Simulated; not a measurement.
# Tl2Gd4, PBE: a self-consistent calculation at fixed positions

Program: an electronic-structure code (development build), plane waves with its own PAW datasets. The cell is disordered. It was generated, and needn't be a real material.

## Input

Lengths are in Å, energies in eV and positions fractional. Keys for the starting density, mixing and convergence are left out.

```yaml
crystal:
  lattice:
    - [4.818809, -0.129668, -0.20057]
    - [-0.420188, 5.838664, 0.062422]
    - [-0.64781, 0.161998, 6.720508]
  atoms:
    - { symbol: Tl, position: [0.622271, 0.219246, 0.334423] }
    - { symbol: Tl, position: [0.103001, 0.353812, 0.179435] }
    - { symbol: Gd, position: [0.140199, 0.868868, 0.368971] }
    - { symbol: Gd, position: [0.608165, 0.639854, 0.052009] }
    - { symbol: Gd, position: [0.127563, 0.984889, 0.877135] }
    - { symbol: Gd, position: [0.931126, 0.472525, 0.68879] }
kpoints:
  mp_grid: { grid: [4, 3, 3], shift: [0.0, 0.0, 0.0] }
magnetization:
  spin_polarized: false
scf:
  occupations: { method: fermi_dirac }
  lower_state_search: "off"
hamiltonian:
  pseudopotentials: { kind: paw }
  xc: pbe
basis:
  ecutwfc: 420
```

## Result

- Free energy: -60187.5904 eV per cell, -10031.2651 eV per atom (its zero depends on the PAW datasets)
- Energy extrapolated to zero smearing: -60185.9798 eV per cell
- Valence electrons: 98
- k-points at the start of the run: 19
- Spin: not polarised

Electrons near each atom are the smooth valence density's integral over a sphere (radii in Å: Tl 1.40, Gd 1.40). The spheres may overlap, only waves up to 11 Å⁻¹ are summed, and the values aren't ionic charges.

| Atom | Electrons |
|---|---|
| Tl 1 | 11.53 |
| Tl 2 | 11.61 |
| Gd 3 | 15.94 |
| Gd 4 | 15.97 |
| Gd 5 | 15.94 |
| Gd 6 | 15.91 |

Long-wave Fourier components of the smooth valence density, as its integral over the cell times exp(-iG·r), in electrons:

| h k l | d, Å | Re | Im |
|---|---|---|---|
| 0 0 1 | 6.686 | 8.75 | -10.9 |
| 0 1 0 | 5.823 | -3.68 | 2.52 |
| 1 0 0 | 4.757 | 21.3 | -5.31 |
| 0 1 1 | 4.454 | -6.21 | 3.10 |
| 0 1 -1 | 4.331 | -0.29 | 9.66 |
| 1 0 -1 | 4.149 | -3.88 | -13.4 |
| 1 -1 0 | 3.867 | -0.87 | -19.4 |
| 1 0 1 | 3.651 | -8.92 | 12.9 |
| 1 -1 -1 | 3.550 | 20.5 | 12.9 |
| 1 1 0 | 3.525 | 7.89 | -22.4 |
| 0 0 2 | 3.343 | -8.26 | 8.56 |
| 1 1 -1 | 3.230 | -13.4 | -9.17 |
| 1 -1 1 | 3.176 | 27.4 | 7.32 |
| 1 1 1 | 3.017 | 7.03 | -23.5 |

This state isn't known to be the ground state.
